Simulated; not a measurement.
# O4Al2K2, r2SCAN: a self-consistent calculation at fixed positions

Program: an electronic-structure code (development build), plane waves with its own PAW datasets. The cell is a known structure type with other elements put in, then strained and with its atoms displaced. It was generated, and needn't be a real material. It carries a charge of +1 e.

## Input

Lengths are in Å, energies in eV and positions fractional. Keys for the starting density, mixing and convergence are left out.

```yaml
crystal:
  lattice:
    - [0.059078, 3.798807, 3.807607]
    - [3.856574, 0.019775, 3.84691]
    - [3.854893, 3.836429, 0.021456]
  atoms:
    - { symbol: O, position: [0.103963, 0.14131, 0.125757], spin: 0.125 }
    - { symbol: O, position: [0.606638, 0.136929, 0.124567], spin: 0.125 }
    - { symbol: O, position: [0.127244, 0.088222, 0.630411], spin: 0.125 }
    - { symbol: O, position: [0.071146, 0.603593, 0.151121], spin: 0.125 }
    - { symbol: Al, position: [0.93963, 0.043053, 0.009847], spin: 0.125 }
    - { symbol: Al, position: [0.237074, 0.252251, 0.273415], spin: 0.125 }
    - { symbol: K, position: [0.507816, 0.476439, 0.513644], spin: 0.125 }
    - { symbol: K, position: [0.724022, 0.752483, 0.785852], spin: 0.125 }
kpoints:
  mp_grid: { grid: [4, 4, 4], shift: [0.5, 0.5, 0.5] }
magnetization:
  spin_polarized: true
scf:
  occupations: { method: fermi_dirac, width: 0.0781 }
hamiltonian:
  pseudopotentials: { kind: paw }
  xc: r2scan
basis:
  ecutwfc: 500
total_charge: 1.0
```

## Result

- Free energy: -6453.5431 eV per cell, -806.6929 eV per atom (its zero depends on the PAW datasets)
- Energy extrapolated to zero smearing: -6453.5207 eV per cell
- Valence electrons: 47
- k-points at the start of the run: 32
- Spin: collinear
- Total spin moment of the cell: about 1.0 μB

Electrons near each atom are the smooth valence density's integral over a sphere (radii in Å: O 0.95, Al 1.40, K 1.40). The spheres may overlap, only waves up to 11 Å⁻¹ are summed, and the values aren't ionic charges. The spin moments are the program's own, from other spheres that don't overlap.

| Atom | Electrons | Spin moment, μB |
|---|---|---|
| O 1 | 5.78 | 0.28 |
| O 2 | 6.05 | 0.05 |
| O 3 | 5.87 | 0.16 |
| O 4 | 5.76 | 0.31 |
| Al 5 | 5.82 | 0.00 |
| Al 6 | 6.51 | 0.00 |
| K 7 | 7.80 | 0.00 |
| K 8 | 7.80 | 0.00 |

Long-wave Fourier components of the smooth valence density, as the integral over the cell of the density times exp(-iG·r), in electrons:

| h k l | d, Å | Re | Im |
|---|---|---|---|
| 1 1 1 | 4.446 | -0.20 | 4.15 |
| 0 1 0 | 4.415 | 2.13 | -3.96 |
| 0 0 1 | 4.413 | 3.12 | -2.49 |
| 1 0 0 | 4.355 | 2.29 | -0.12 |
| 0 1 1 | 3.825 | -1.71 | 1.59 |
| 1 1 0 | 3.816 | -1.27 | -0.68 |
| 1 0 1 | 3.807 | 1.10 | 0.09 |
| 1 2 1 | 2.724 | 9.87 | 0.26 |
| 1 1 2 | 2.719 | 9.58 | -1.71 |
| 0 1 -1 | 2.702 | 9.79 | -1.18 |
| 2 1 1 | 2.689 | 8.60 | 2.26 |
| 1 0 -1 | 2.680 | 8.37 | 4.10 |
| 1 -1 0 | 2.679 | 9.15 | -1.55 |
| 1 2 2 | 2.324 | -9.01 | 6.50 |

This state isn't known to be the ground state.
